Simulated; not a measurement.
# Ir6Eu2As2, a composed functional: a self-consistent calculation at fixed positions

Program: an electronic-structure code (development build), plane waves with its own PAW datasets. The cell is a known structure type with other elements put in, at an estimated volume. It was generated, and needn't be a real material.

## Input

Lengths are in Å, energies in eV and positions fractional. Keys for the starting density, mixing and convergence are left out.

```yaml
crystal:
  lattice:
    - [5.72334, 0.0, 0.0]
    - [0.0, 5.72334, 0.0]
    - [0.0, 0.0, 5.400874]
  atoms:
    - { symbol: Ir, position: [0.0, 0.5, 0.1451] }
    - { symbol: Ir, position: [0.5, 0.0, 0.8549] }
    - { symbol: Ir, position: [0.25, 0.25, 0.5] }
    - { symbol: Ir, position: [0.25, 0.75, 0.5] }
    - { symbol: Ir, position: [0.75, 0.75, 0.5] }
    - { symbol: Ir, position: [0.75, 0.25, 0.5] }
    - { symbol: Eu, position: [0.0, 0.0, 0.0] }
    - { symbol: Eu, position: [0.5, 0.5, 0.0] }
    - { symbol: As, position: [0.0, 0.5, 0.7211] }
    - { symbol: As, position: [0.5, 0.0, 0.2789] }
kpoints:
  mp_grid: { grid: [3, 3, 4], shift: [0.0, 0.0, 0.0] }
magnetization:
  spin_polarized: false
scf:
  occupations: { method: methfessel_paxton, width: 0.1121 }
  lower_state_search: "off"
hamiltonian:
  pseudopotentials: { kind: paw }
  xc: { exchange: { pbe: 0.64, rpw86: 0.36 }, correlation: lyp }
basis:
  ecutwfc: 420
```

## Result

- Free energy: -98982.0190 eV per cell, -9898.2019 eV per atom (its zero depends on the PAW datasets)
- Energy extrapolated to zero smearing: -98982.0218 eV per cell
- Valence electrons: 166
- k-points at the start of the run: 9
- Spin: not polarised

Electrons near each atom are the smooth valence density's integral over a sphere (radii in Å: Ir 1.40, Eu 1.40, As 1.40). The spheres may overlap, only waves up to 11 Å⁻¹ are summed, and the values aren't ionic charges.

| Atom | Electrons |
|---|---|
| Ir 1 | 16.19 |
| Ir 2 | 16.19 |
| Ir 3 | 16.17 |
| Ir 4 | 16.17 |
| Ir 5 | 16.17 |
| Ir 6 | 16.17 |
| Eu 7 | 14.82 |
| Eu 8 | 14.82 |
| As 9 | 15.21 |
| As 10 | 15.21 |

Long-wave Fourier components of the smooth valence density, as its integral over the cell times exp(-iG·r), in electrons:

| h k l | d, Å | Re | Im |
|---|---|---|---|
| 0 0 1 | 5.401 | -16.6 | 0.00 |
| 1 1 0 | 4.047 | -24.5 | 0.00 |
| 1 -1 0 | 4.047 | -24.5 | 0.00 |
| 0 1 1 | 3.928 | 0.00 | -3.39 |
| 0 1 -1 | 3.928 | 0.00 | 3.39 |
| 1 0 1 | 3.928 | 0.00 | 3.39 |
| 1 0 -1 | 3.928 | 0.00 | -3.39 |
| 1 1 1 | 3.239 | 11.0 | 0.00 |
| 1 1 -1 | 3.239 | 11.0 | 0.00 |
| 1 -1 1 | 3.239 | 11.0 | 0.00 |
| 1 -1 -1 | 3.239 | 11.0 | 0.00 |
| 0 2 0 | 2.862 | 18.8 | 0.00 |
| 2 0 0 | 2.862 | 18.8 | 0.00 |
| 0 0 2 | 2.700 | 31.1 | 0.00 |

A later search on this cell and these settings reached a state 6.8 meV per atom lower, so the state above isn't the ground state.
